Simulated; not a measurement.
# Br4Cu4Se4Hg4, a composed functional: a self-consistent calculation at fixed positions

Program: an electronic-structure code (development build), plane waves with its own PAW datasets. The cell is a slab in vacuum. It was generated, and needn't be a real material.

## Input

Lengths are in Å, energies in eV and positions fractional. Keys for the starting density, mixing and convergence are left out.

```yaml
crystal:
  lattice:
    - [9.037014, 0.0, 0.0]
    - [-0.000583, 9.953229, 0.0]
    - [0.0, 0.0, 19.57043629]
  atoms:
    - { symbol: Br, position: [0.46784, 0.270396, 0.53834086] }
    - { symbol: Br, position: [0.568631, 0.76367, 0.5636207] }
    - { symbol: Cu, position: [0.228117, 0.093013, 0.55547862] }
    - { symbol: Cu, position: [0.22754, 0.399193, 0.56533815] }
    - { symbol: Cu, position: [0.817988, 0.614702, 0.53846297] }
    - { symbol: Cu, position: [0.801998, 0.912045, 0.55876674] }
    - { symbol: Br, position: [0.024394, 0.282042, 0.56013408] }
    - { symbol: Br, position: [0.981243, 0.733798, 0.56567141] }
    - { symbol: Se, position: [0.766974, 0.985842, 0.43561051] }
    - { symbol: Se, position: [0.773684, 0.474171, 0.45940932] }
    - { symbol: Se, position: [0.255672, 0.49376, 0.44941625] }
    - { symbol: Se, position: [0.267463, 0.96248, 0.43432859] }
    - { symbol: Hg, position: [0.770395, 0.249517, 0.45087082] }
    - { symbol: Hg, position: [0.216548, 0.733225, 0.45049845] }
    - { symbol: Hg, position: [0.495808, 0.973201, 0.44412074] }
    - { symbol: Hg, position: [0.496801, 0.458262, 0.45651342] }
kpoints:
  mp_grid: { grid: [2, 2, 1], shift: [0.0, 0.0, 0.0] }
magnetization:
  spin_polarized: false
scf:
  occupations: { method: cold, width: 0.0561 }
  lower_state_search: "off"
hamiltonian:
  pseudopotentials: { kind: paw }
  xc: { exchange: r2scan, correlation: pbesol }
efield:
  axis: 3
  dipole_correction: true
basis:
  ecutwfc: 500
```

## Result

- Free energy: -115040.9285 eV per cell, -7190.0580 eV per atom (its zero depends on the PAW datasets)
- Energy extrapolated to zero smearing: -115040.9285 eV per cell
- Valence electrons: 248
- k-points at the start of the run: 4
- Spin: not polarised

Electrons near each atom are the smooth valence density's integral over a sphere (radii in Å: Br 1.40, Cu 1.40, Se 1.40, Hg 1.40). The spheres may overlap, only waves up to 11 Å⁻¹ are summed, and the values aren't ionic charges.

| Atom | Electrons |
|---|---|
| Br 1 | 6.24 |
| Br 2 | 6.12 |
| Cu 3 | 18.00 |
| Cu 4 | 18.52 |
| Cu 5 | 19.15 |
| Cu 6 | 18.26 |
| Br 7 | 6.25 |
| Br 8 | 6.59 |
| Se 9 | 15.08 |
| Se 10 | 15.57 |
| Se 11 | 15.45 |
| Se 12 | 15.74 |
| Hg 13 | 18.71 |
| Hg 14 | 18.69 |
| Hg 15 | 18.99 |
| Hg 16 | 18.92 |

Long-wave Fourier components of the smooth valence density, as the integral over the cell of the density times exp(-iG·r), in electrons:

| h k l | d, Å | Re | Im |
|---|---|---|---|
| 0 0 1 | 19.570 | -231 | -10.8 |
| 0 1 0 | 9.953 | -1.79 | 1.00 |
| 0 0 2 | 9.785 | 184 | 20.0 |
| 1 0 0 | 9.037 | -10.4 | -1.70 |
| 0 1 1 | 8.872 | 4.61 | -4.08 |
| 0 1 -1 | 8.872 | 2.43 | 2.59 |
| 1 0 1 | 8.204 | 11.1 | 16.5 |
| 1 0 -1 | 8.204 | 8.84 | -15.3 |
| 0 1 2 | 6.978 | -9.99 | 5.10 |
| 0 1 -2 | 6.978 | -6.31 | -4.77 |
| 1 -1 0 | 6.691 | 1.46 | -3.21 |
| 1 1 0 | 6.691 | -10.5 | 12.5 |
| 1 0 2 | 6.639 | -10.8 | -26.6 |
| 1 0 -2 | 6.639 | -6.91 | 31.4 |

This state isn't known to be the ground state.
